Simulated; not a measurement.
# ThH2, a composed functional: a self-consistent calculation at fixed positions

Program: an electronic-structure code (development build), plane waves with its own PAW datasets. The cell is a known structure type with other elements put in, at an estimated volume. It was generated, and needn't be a real material.

## Input

Lengths are in Å, energies in eV and positions fractional. Keys for the starting density, mixing and convergence are left out.

```yaml
crystal:
  lattice:
    - [0.0, 2.783825, 2.783825]
    - [2.783825, 0.0, 2.783825]
    - [2.783825, 2.783825, 0.0]
  atoms:
    - { symbol: Th, position: [0.0, 0.0, 0.0] }
    - { symbol: H, position: [0.25, 0.25, 0.25] }
    - { symbol: H, position: [0.75, 0.75, 0.75] }
kpoints:
  mp_grid: { grid: [3, 3, 3], shift: [0, 0, 0] }
magnetization:
  spin_polarized: false
scf:
  occupations: { method: fermi_dirac }
hamiltonian:
  pseudopotentials: { kind: paw }
  xc:
    exchange: pbe
    correlation: pbe
    exx: { coeff: 0.189, omega: 0.147 }
basis:
  ecutwfc: 420
```

## Result

The hybrid ran on the mesh above. Its free energy and density were then corrected to a 6×6×6 mesh, by adding the change that a PBE run showed between the two meshes.

- Free energy: -13268.7597 eV per cell, -4422.9199 eV per atom (its zero depends on the PAW datasets)
- Valence electrons: 14
- k-points at the start of the run: 4
- Spin: not polarised

Electrons near each atom are the smooth valence density's integral over a sphere (radii in Å: Th 1.40, H 0.66). The spheres may overlap, only waves up to 11 Å⁻¹ are summed, and the values aren't ionic charges.

| Atom | Electrons |
|---|---|
| Th 1 | 8.44 |
| H 2 | 0.68 |
| H 3 | 0.68 |

Long-wave Fourier components of the smooth valence density, as its integral over the cell times exp(-iG·r), in electrons:

| h k l | d, Å | Re | Im |
|---|---|---|---|
| 0 0 1 | 3.215 | 4.20 | 0.00 |
| 0 1 0 | 3.215 | 4.20 | 0.00 |
| 1 0 0 | 3.215 | 4.20 | 0.00 |
| 1 1 1 | 3.215 | 4.20 | 0.00 |
| 0 1 1 | 2.784 | 1.88 | 0.00 |
| 1 0 1 | 2.784 | 1.88 | 0.00 |
| 1 1 0 | 2.784 | 1.88 | 0.00 |
| 0 1 -1 | 1.968 | 1.90 | 0.00 |
| 1 0 -1 | 1.968 | 1.90 | 0.00 |
| 1 1 2 | 1.968 | 1.90 | 0.00 |
| 1 2 1 | 1.968 | 1.90 | 0.00 |
| 1 -1 0 | 1.968 | 1.90 | 0.00 |
| 2 1 1 | 1.968 | 1.90 | 0.00 |
| 0 1 2 | 1.679 | 0.20 | 0.00 |

This state isn't known to be the ground state.
